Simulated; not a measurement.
# Zn2Mn4O8, r2SCAN: a self-consistent calculation at fixed positions

Program: an electronic-structure code (development build), plane waves with its own PAW datasets. The cell is strained, with displaced atoms. It was generated, and needn't be a real material. It carries a charge of -1 e.

## Input

Lengths are in Å, energies in eV and positions fractional. Keys for the starting density, mixing and convergence are left out.

```yaml
crystal:
  lattice:
    - [-0.056468, 5.912426, -0.001689]
    - [5.815656, -0.056468, -0.124486]
    - [2.980062, 2.929342, -4.67732]
  atoms:
    - { symbol: Zn, position: [0.016746, 0.99746, 0.000576] }
    - { symbol: Zn, position: [0.75126, 0.236892, 0.510412] }
    - { symbol: Mn, position: [0.885656, 0.620864, 0.736611] }
    - { symbol: Mn, position: [0.357222, 0.621538, 0.245592] }
    - { symbol: Mn, position: [0.400868, 0.642923, 0.727635] }
    - { symbol: Mn, position: [0.374901, 0.138924, 0.240832] }
    - { symbol: O, position: [0.61918, 0.414091, 0.207303] }
    - { symbol: O, position: [0.131861, 0.411117, 0.730538] }
    - { symbol: O, position: [0.154759, 0.407105, 0.219861] }
    - { symbol: O, position: [0.132045, 0.855297, 0.724468] }
    - { symbol: O, position: [0.117232, 0.842979, 0.288992] }
    - { symbol: O, position: [0.625008, 0.387359, 0.7697] }
    - { symbol: O, position: [0.588279, 0.849176, 0.282647] }
    - { symbol: O, position: [0.612387, 0.84218, 0.77593] }
kpoints:
  mp_grid: { grid: [4, 4, 4], shift: [0.5, 0.5, 0.5] }
magnetization:
  spin_polarized: false
scf:
  occupations: { method: gaussian, width: 0.1197 }
  lower_state_search: "off"
hamiltonian:
  pseudopotentials: { kind: paw }
  xc: r2scan
total_charge: -1
basis:
  ecutwfc: 500
```

## Result

- Free energy: -26802.7416 eV per cell, -1914.4815 eV per atom (its zero depends on the PAW datasets)
- Energy extrapolated to zero smearing: -26802.6621 eV per cell
- Valence electrons: 133
- k-points at the start of the run: 32
- Spin: not polarised

Electrons near each atom are the smooth valence density's integral over a sphere (radii in Å: Zn 1.40, Mn 1.40, O 0.95). The spheres may overlap, only waves up to 11 Å⁻¹ are summed, and the values aren't ionic charges.

| Atom | Electrons |
|---|---|
| Zn 1 | 11.44 |
| Zn 2 | 11.51 |
| Mn 3 | 15.23 |
| Mn 4 | 15.22 |
| Mn 5 | 14.98 |
| Mn 6 | 14.69 |
| O 7 | 5.68 |
| O 8 | 5.72 |
| O 9 | 5.74 |
| O 10 | 5.70 |
| O 11 | 5.74 |
| O 12 | 5.73 |
| O 13 | 5.67 |
| O 14 | 5.74 |

Long-wave Fourier components of the smooth valence density, as the integral over the cell of the density times exp(-iG·r), in electrons:

| h k l | d, Å | Re | Im |
|---|---|---|---|
| 0 1 1 | 5.015 | -10.2 | -11.1 |
| 1 0 1 | 4.980 | -14.3 | 8.06 |
| 1 0 0 | 4.974 | -9.71 | -11.1 |
| 0 1 0 | 4.823 | -12.6 | 13.3 |
| 0 0 1 | 4.611 | -1.65 | 0.79 |
| 1 -1 0 | 4.185 | -1.09 | -0.05 |
| 1 1 1 | 4.105 | 4.41 | -1.25 |
| 1 -1 -1 | 3.147 | 17.7 | -0.63 |
| 1 1 2 | 3.115 | 18.1 | -2.87 |
| 1 -1 1 | 3.053 | 18.0 | -4.35 |
| 1 1 0 | 3.019 | 17.0 | -0.13 |
| 2 0 1 | 2.956 | 16.8 | 1.85 |
| 0 2 1 | 2.905 | 17.0 | 1.15 |
| 0 1 2 | 2.767 | 23.2 | -17.4 |

This state isn't known to be the ground state. Spin polarisation was switched off, and a magnetic state may lie much lower.
